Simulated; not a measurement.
# HfGe6Ru6, BLYP: a self-consistent calculation at fixed positions

Program: an electronic-structure code (development build), plane waves with its own PAW datasets. The cell is a known structure type with other elements put in, then strained and with its atoms displaced. It was generated, and needn't be a real material.

## Input

Lengths are in Å, energies in eV and positions fractional. Keys for the starting density, mixing and convergence are left out.

```yaml
crystal:
  lattice:
    - [5.275896, -0.042526, -0.007364]
    - [-2.674777, 4.372116, 0.038688]
    - [-0.011745, 0.064473, 8.306498]
  atoms:
    - { symbol: Hf, position: [0.96844, 0.030243, 0.992204] }
    - { symbol: Ge, position: [0.350064, 0.684952, 0.522428] }
    - { symbol: Ge, position: [0.665968, 0.2852, 0.473213] }
    - { symbol: Ge, position: [0.346883, 0.66281, 0.992292] }
    - { symbol: Ge, position: [0.669788, 0.330624, 0.005455] }
    - { symbol: Ge, position: [0.987661, 0.940869, 0.363835] }
    - { symbol: Ge, position: [0.003503, 0.005105, 0.656536] }
    - { symbol: Ru, position: [0.445431, 0.975364, 0.24927] }
    - { symbol: Ru, position: [0.548708, 0.547775, 0.23022] }
    - { symbol: Ru, position: [0.959501, 0.445538, 0.254031] }
    - { symbol: Ru, position: [0.993897, 0.488274, 0.776131] }
    - { symbol: Ru, position: [0.519671, 0.515236, 0.74131] }
    - { symbol: Ru, position: [0.552795, 0.035391, 0.732066] }
kpoints:
  mp_grid: { grid: [4, 4, 2], shift: [0.5, 0.0, 0.0] }
magnetization:
  spin_polarized: false
scf:
  occupations: { method: fermi_dirac, width: 0.0567 }
  lower_state_search: "off"
hamiltonian:
  pseudopotentials: { kind: paw }
  xc: blyp
basis:
  ecutwfc: 420
```

## Result

- Free energy: -76926.8090 eV per cell, -5917.4468 eV per atom (its zero depends on the PAW datasets)
- Energy extrapolated to zero smearing: -76926.7572 eV per cell
- Valence electrons: 206
- k-points at the start of the run: 16
- Spin: not polarised

Electrons near each atom are the smooth valence density's integral over a sphere (radii in Å: Hf 1.40, Ge 1.40, Ru 1.40). The spheres may overlap, only waves up to 11 Å⁻¹ are summed, and the values aren't ionic charges.

| Atom | Electrons |
|---|---|
| Hf 1 | 23.98 |
| Ge 2 | 13.44 |
| Ge 3 | 13.65 |
| Ge 4 | 13.53 |
| Ge 5 | 13.62 |
| Ge 6 | 13.30 |
| Ge 7 | 13.30 |
| Ru 8 | 15.74 |
| Ru 9 | 15.63 |
| Ru 10 | 15.68 |
| Ru 11 | 15.73 |
| Ru 12 | 15.59 |
| Ru 13 | 15.85 |

Long-wave Fourier components of the smooth valence density, as its integral over the cell times exp(-iG·r), in electrons:

| h k l | d, Å | Re | Im |
|---|---|---|---|
| 0 0 1 | 8.306 | 10.2 | 1.82 |
| 1 -1 0 | 4.544 | -7.85 | 7.91 |
| 1 0 0 | 4.478 | -4.52 | 15.1 |
| 0 1 0 | 4.350 | 0.14 | -2.13 |
| 0 0 2 | 4.153 | -13.2 | 1.08 |
| 1 -1 -1 | 4.004 | 18.3 | 5.61 |
| 1 -1 1 | 3.969 | 0.28 | 11.2 |
| 1 0 1 | 3.951 | 9.87 | 4.99 |
| 1 0 -1 | 3.932 | 7.63 | 2.10 |
| 0 1 1 | 3.879 | 1.89 | -4.42 |
| 0 1 -1 | 3.829 | -4.28 | -5.97 |
| 1 -1 -2 | 3.082 | 4.14 | 13.7 |
| 1 0 2 | 3.054 | 6.29 | 9.00 |
| 1 -1 2 | 3.050 | 14.8 | 5.25 |

This state isn't known to be the ground state.
